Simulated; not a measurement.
# PuS, a composed functional: a self-consistent calculation at fixed positions

Program: an electronic-structure code (development build), plane waves with its own PAW datasets. The cell matches entry 1537639 of the Crystallography Open Database, at 1.003 times its volume per atom.

## Input

Lengths are in Å, energies in eV and positions fractional. Keys for the starting density, mixing and convergence are left out.

```yaml
crystal:
  lattice:
    - [0.0, 2.76798275, 2.76798275]
    - [2.76798275, 0.0, 2.76798275]
    - [2.76798275, 2.76798275, 0.0]
  atoms:
    - { symbol: Pu, position: [0.0, 0.0, 0.0] }
    - { symbol: S, position: [0.5, 0.5, 0.5] }
kpoints:
  mp_grid: { grid: [6, 6, 6], shift: [0.0, 0.0, 0.0] }
magnetization:
  spin_polarized: false
scf:
  occupations: { method: fermi_dirac }
  lower_state_search: standard
hamiltonian:
  pseudopotentials: { kind: paw }
  xc: { exchange: r2scan, correlation: pbesol }
basis:
  ecutwfc: 500
```

## Result

- Free energy: -16005.3117 eV per cell, -8002.6559 eV per atom (its zero depends on the PAW datasets)
- Energy extrapolated to zero smearing: -16005.2759 eV per cell
- Valence electrons: 22
- k-points at the start of the run: 112 (the crystal's symmetry wasn't imposed)
- Spin: not polarised

Electrons near each atom are the smooth valence density's integral over a sphere (radii in Å: Pu 1.40, S 1.32). The spheres may overlap, only waves up to 11 Å⁻¹ are summed, and the values aren't ionic charges.

| Atom | Electrons |
|---|---|
| Pu 1 | 13.32 |
| S 2 | 5.65 |

Long-wave Fourier components of the smooth valence density, as the integral over the cell of the density times exp(-iG·r), in electrons:

| h k l | d, Å | Re | Im |
|---|---|---|---|
| 1 1 1 | 3.196 | 5.09 | 0.00 |
| 0 0 1 | 3.196 | 5.09 | 0.00 |
| 0 1 0 | 3.196 | 5.09 | 0.00 |
| 1 0 0 | 3.196 | 5.09 | 0.00 |
| 0 1 1 | 2.768 | 8.95 | 0.00 |
| 1 0 1 | 2.768 | 8.95 | 0.00 |
| 1 1 0 | 2.768 | 8.95 | 0.00 |
| 1 1 2 | 1.957 | 3.98 | 0.00 |
| 1 2 1 | 1.957 | 3.98 | 0.00 |
| 1 -1 0 | 1.957 | 3.98 | 0.00 |
| 2 1 1 | 1.957 | 3.98 | 0.00 |
| 0 1 -1 | 1.957 | 3.98 | 0.00 |
| 1 0 -1 | 1.957 | 3.98 | 0.00 |
| 1 -1 1 | 1.669 | 1.79 | 0.00 |

This state isn't known to be the ground state.
